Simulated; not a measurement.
# Hg2I2Se2, r2SCAN: a self-consistent calculation at fixed positions

Program: an electronic-structure code (development build), plane waves with its own PAW datasets. The cell is a known structure type with other elements put in, at an estimated volume. It was generated, and needn't be a real material.

## Input

Lengths are in Å, energies in eV and positions fractional. Keys for the starting density, mixing and convergence are left out.

```yaml
crystal:
  lattice:
    - [6.724886, 0.0, 0.0]
    - [0.0, 4.609191, 0.0]
    - [-0.218478, 0.0, 9.410145]
  atoms:
    - { symbol: Hg, position: [0.049, 0.25, 0.202] }
    - { symbol: Hg, position: [0.951, 0.75, 0.798] }
    - { symbol: I, position: [0.737, 0.25, 0.027] }
    - { symbol: I, position: [0.263, 0.75, 0.973] }
    - { symbol: Se, position: [0.351, 0.25, 0.364] }
    - { symbol: Se, position: [0.649, 0.75, 0.636] }
kpoints:
  mp_grid: { grid: [3, 4, 2], shift: [0.0, 0.0, 0.5] }
magnetization:
  spin_polarized: false
scf:
  occupations: { method: fermi_dirac }
  lower_state_search: "off"
hamiltonian:
  pseudopotentials: { kind: paw }
  xc: r2scan
basis:
  ecutwfc: 500
```

## Result

- Free energy: -53666.3865 eV per cell, -8944.3978 eV per atom (its zero depends on the PAW datasets)
- Energy extrapolated to zero smearing: -53666.2464 eV per cell
- Valence electrons: 106
- k-points at the start of the run: 9
- Spin: not polarised

Electrons near each atom are the smooth valence density's integral over a sphere (radii in Å: Hg 1.40, I 1.40, Se 1.40). The spheres may overlap, only waves up to 11 Å⁻¹ are summed, and the values aren't ionic charges.

| Atom | Electrons |
|---|---|
| Hg 1 | 18.56 |
| Hg 2 | 18.56 |
| I 3 | 15.06 |
| I 4 | 15.06 |
| Se 5 | 14.69 |
| Se 6 | 14.69 |

Long-wave Fourier components of the smooth valence density, as its integral over the cell times exp(-iG·r), in electrons:

| h k l | d, Å | Re | Im |
|---|---|---|---|
| 0 0 1 | 9.410 | 22.6 | 0.00 |
| 1 0 0 | 6.723 | 14.3 | 0.00 |
| 1 0 -1 | 5.531 | 40.5 | 0.00 |
| 1 0 1 | 5.411 | -3.85 | 0.00 |
| 0 0 2 | 4.705 | -4.98 | 0.00 |
| 0 1 1 | 4.139 | -52.8 | 0.00 |
| 0 1 -1 | 4.139 | 52.8 | 0.00 |
| 1 0 -2 | 3.898 | -45.9 | 0.00 |
| 1 0 2 | 3.813 | 0.12 | 0.00 |
| 1 1 0 | 3.802 | -4.85 | 0.00 |
| 1 -1 0 | 3.802 | 4.85 | 0.00 |
| 1 1 -1 | 3.541 | 47.2 | 0.00 |
| 1 -1 -1 | 3.541 | -47.2 | 0.00 |
| 1 1 1 | 3.509 | 17.8 | 0.00 |

This state isn't known to be the ground state.
